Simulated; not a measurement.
# Mg2Na2As, LDA: a self-consistent calculation at fixed positions

Program: an electronic-structure code (development build), plane waves with its own PAW datasets. The cell is a crystal's, with a point defect. It was generated, and needn't be a real material.

## Input

Lengths are in Å, energies in eV and positions fractional. Keys for the starting density, mixing and convergence are left out.

```yaml
crystal:
  lattice:
    - [4.599132, 0.006026, -0.114842]
    - [0.006026, 4.393166, -0.050727]
    - [-0.185378, -0.081884, 6.867938]
  atoms:
    - { symbol: Mg, position: [0.022244, 0.961978, 0.998783] }
    - { symbol: Mg, position: [0.446213, 0.451868, 0.018463] }
    - { symbol: Na, position: [0.487898, 0.911711, 0.64012] }
    - { symbol: Na, position: [0.974616, 0.509716, 0.381637] }
    - { symbol: As, position: [0.559539, 0.985374, 0.251381] }
kpoints:
  mp_grid: { grid: [4, 4, 3], shift: [0.5, 0.0, 0.5] }
magnetization:
  spin_polarized: false
scf:
  occupations: { method: fermi_dirac }
  lower_state_search: "off"
hamiltonian:
  pseudopotentials: { kind: paw }
  xc: lda
basis:
  ecutwfc: 420
```

## Result

- Free energy: -11510.7457 eV per cell, -2302.1491 eV per atom (its zero depends on the PAW datasets)
- Energy extrapolated to zero smearing: -11510.7185 eV per cell
- Valence electrons: 53
- k-points at the start of the run: 24
- Spin: not polarised

Electrons near each atom are the smooth valence density's integral over a sphere (radii in Å: Mg 1.40, Na 1.40, As 1.40). The spheres may overlap, only waves up to 11 Å⁻¹ are summed, and the values aren't ionic charges.

| Atom | Electrons |
|---|---|
| Mg 1 | 8.83 |
| Mg 2 | 8.88 |
| Na 3 | 8.31 |
| Na 4 | 8.24 |
| As 5 | 14.03 |

Long-wave Fourier components of the smooth valence density, as its integral over the cell times exp(-iG·r), in electrons:

| h k l | d, Å | Re | Im |
|---|---|---|---|
| 0 0 1 | 6.860 | 6.72 | -14.0 |
| 1 0 0 | 4.594 | -11.4 | 1.31 |
| 0 1 0 | 4.392 | 11.3 | 5.05 |
| 1 0 -1 | 3.912 | -5.37 | -5.71 |
| 0 1 -1 | 3.739 | 3.23 | -2.17 |
| 1 0 1 | 3.729 | 5.03 | -2.87 |
| 0 1 1 | 3.660 | -0.43 | -4.13 |
| 0 0 2 | 3.430 | 2.94 | -1.24 |
| 1 1 0 | 3.178 | -9.34 | 3.27 |
| 1 -1 0 | 3.172 | -8.08 | 3.94 |
| 1 1 -1 | 2.943 | 15.0 | -1.48 |
| 1 -1 -1 | 2.900 | 20.6 | -11.0 |
| 1 -1 1 | 2.859 | 22.8 | 4.54 |
| 1 1 1 | 2.827 | 26.1 | 16.6 |

This state isn't known to be the ground state.
